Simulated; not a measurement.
# Mg10Cs2Sn4, a composed functional: a self-consistent calculation at fixed positions

Program: an electronic-structure code (development build), plane waves with its own PAW datasets. The cell is a known structure type with other elements put in, at an estimated volume. It was generated, and needn't be a real material.

## Input

Lengths are in Å, energies in eV and positions fractional. Keys for the starting density, mixing and convergence are left out.

```yaml
crystal:
  lattice:
    - [0.0, 7.434716, 0.0]
    - [7.434716, 0.0, 0.0]
    - [3.717358, 3.717358, -6.69589]
  atoms:
    - { symbol: Mg, position: [0.5, 0.5, 0.0] }
    - { symbol: Mg, position: [0.0, 0.0, 0.0] }
    - { symbol: Cs, position: [0.75, 0.75, 0.5] }
    - { symbol: Cs, position: [0.25, 0.25, 0.5] }
    - { symbol: Sn, position: [0.8191, 0.3191, 0.0] }
    - { symbol: Sn, position: [0.3191, 0.1809, 0.0] }
    - { symbol: Sn, position: [0.1809, 0.6809, 0.0] }
    - { symbol: Sn, position: [0.6809, 0.8191, 0.0] }
    - { symbol: Mg, position: [0.7886, 0.2886, 0.7432] }
    - { symbol: Mg, position: [0.2886, 0.4682, 0.7432] }
    - { symbol: Mg, position: [0.4682, 0.9682, 0.7432] }
    - { symbol: Mg, position: [0.9682, 0.7886, 0.7432] }
    - { symbol: Mg, position: [0.7114, 0.5318, 0.2568] }
    - { symbol: Mg, position: [0.2114, 0.7114, 0.2568] }
    - { symbol: Mg, position: [0.0318, 0.2114, 0.2568] }
    - { symbol: Mg, position: [0.5318, 0.0318, 0.2568] }
kpoints:
  mp_grid: { grid: [3, 3, 3], shift: [0.0, 0.0, 0.0] }
magnetization:
  spin_polarized: false
scf:
  occupations: { method: fermi_dirac, width: 0.0233 }
  lower_state_search: "off"
hamiltonian:
  pseudopotentials: { kind: paw }
  xc: { exchange: slater, correlation: pbe }
basis:
  ecutwfc: 420
```

## Result

- Free energy: -53060.7933 eV per cell, -3316.2996 eV per atom (its zero depends on the PAW datasets)
- Energy extrapolated to zero smearing: -53060.7800 eV per cell
- Valence electrons: 174
- k-points at the start of the run: 6
- Spin: not polarised

Electrons near each atom are the smooth valence density's integral over a sphere (radii in Å: Mg 1.40, Cs 1.40, Sn 1.40). The spheres may overlap, only waves up to 11 Å⁻¹ are summed, and the values aren't ionic charges.

| Atom | Electrons |
|---|---|
| Mg 1 | 9.21 |
| Mg 2 | 9.21 |
| Cs 3 | 6.74 |
| Cs 4 | 6.74 |
| Sn 5 | 12.60 |
| Sn 6 | 12.60 |
| Sn 7 | 12.60 |
| Sn 8 | 12.60 |
| Mg 9 | 9.07 |
| Mg 10 | 9.07 |
| Mg 11 | 9.07 |
| Mg 12 | 9.07 |
| Mg 13 | 9.07 |
| Mg 14 | 9.07 |
| Mg 15 | 9.07 |
| Mg 16 | 9.07 |

Long-wave Fourier components of the smooth valence density, as its integral over the cell times exp(-iG·r), in electrons:

| h k l | d, Å | Re | Im |
|---|---|---|---|
| 0 0 1 | 6.696 | 50.7 | 0.00 |
| 1 1 1 | 5.257 | 1.36 | 0.00 |
| 1 -1 0 | 5.257 | 1.36 | 0.00 |
| 1 1 0 | 4.135 | 0.15 | 0.00 |
| 1 1 2 | 4.135 | 0.15 | 0.00 |
| 1 -1 1 | 4.135 | 0.15 | 0.00 |
| 1 -1 -1 | 4.135 | 0.15 | 0.00 |
| 0 2 1 | 3.717 | -27.7 | 0.00 |
| 2 0 1 | 3.717 | -27.7 | 0.00 |
| 0 0 2 | 3.348 | -0.96 | 0.00 |
| 0 2 0 | 3.250 | -13.8 | 0.00 |
| 0 2 2 | 3.250 | -13.8 | 0.00 |
| 2 0 0 | 3.250 | -13.8 | 0.00 |
| 2 0 2 | 3.250 | -13.8 | 0.00 |

This state isn't known to be the ground state.
